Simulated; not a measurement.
# IrCs2F6, PBEsol: a self-consistent calculation at fixed positions

Program: an electronic-structure code (development build), plane waves with its own PAW datasets. The cell is strained, with displaced atoms. It was generated, and needn't be a real material.

## Input

Lengths are in Å, energies in eV and positions fractional. Keys for the starting density, mixing and convergence are left out.

```yaml
crystal:
  lattice:
    - [6.332934, 0.036193, 0.005913]
    - [-3.135123, 5.368062, 7.4e-05]
    - [0.004744, 0.002807, 5.022255]
  atoms:
    - { symbol: Ir, position: [0.019017, 0.007626, 0.506006] }
    - { symbol: Cs, position: [0.641939, 0.322181, 0.195508] }
    - { symbol: Cs, position: [0.332808, 0.666044, 0.779355] }
    - { symbol: F, position: [0.132605, 0.272222, 0.300513] }
    - { symbol: F, position: [0.723563, 0.871181, 0.266707] }
    - { symbol: F, position: [0.136256, 0.842503, 0.30081] }
    - { symbol: F, position: [0.28649, 0.169967, 0.744211] }
    - { symbol: F, position: [0.878853, 0.692921, 0.703187] }
    - { symbol: F, position: [0.876595, 0.167629, 0.716668] }
kpoints:
  mp_grid: { grid: [4, 4, 4], shift: [0.0, 0.5, 0.5] }
magnetization:
  spin_polarized: false
scf:
  occupations: { method: gaussian, width: 0.0127 }
  lower_state_search: "off"
hamiltonian:
  pseudopotentials: { kind: paw }
  xc: pbesol
basis:
  ecutwfc: 420
```

## Result

- Free energy: -27775.3634 eV per cell, -3086.1515 eV per atom (its zero depends on the PAW datasets)
- Energy extrapolated to zero smearing: -27775.3615 eV per cell
- Valence electrons: 77
- k-points at the start of the run: 32
- Spin: not polarised

Electrons near each atom are the smooth valence density's integral over a sphere (radii in Å: Ir 1.40, Cs 1.40, F 0.96). The spheres may overlap, only waves up to 11 Å⁻¹ are summed, and the values aren't ionic charges.

| Atom | Electrons |
|---|---|
| Ir 1 | 17.07 |
| Cs 2 | 6.68 |
| Cs 3 | 6.69 |
| F 4 | 6.83 |
| F 5 | 6.67 |
| F 6 | 6.76 |
| F 7 | 6.73 |
| F 8 | 6.70 |
| F 9 | 6.70 |

Long-wave Fourier components of the smooth valence density, as its integral over the cell times exp(-iG·r), in electrons:

| h k l | d, Å | Re | Im |
|---|---|---|---|
| 1 0 0 | 5.487 | 22.5 | -2.72 |
| 1 -1 0 | 5.432 | 20.3 | -1.33 |
| 0 1 0 | 5.386 | 19.4 | -2.39 |
| 0 0 1 | 5.022 | -18.6 | 1.07 |
| 1 0 1 | 3.709 | -15.1 | 3.45 |
| 1 0 -1 | 3.701 | -19.0 | 0.79 |
| 1 -1 1 | 3.689 | -13.8 | 0.20 |
| 1 -1 -1 | 3.686 | -14.0 | 1.04 |
| 0 1 1 | 3.675 | -12.4 | -3.20 |
| 0 1 -1 | 3.671 | -14.9 | 2.01 |
| 2 -1 0 | 3.166 | 7.71 | -3.25 |
| 1 1 0 | 3.139 | 7.62 | -0.79 |
| 1 -2 0 | 3.108 | 6.27 | 4.72 |
| 2 0 0 | 2.743 | -3.64 | -1.69 |

This state isn't known to be the ground state.
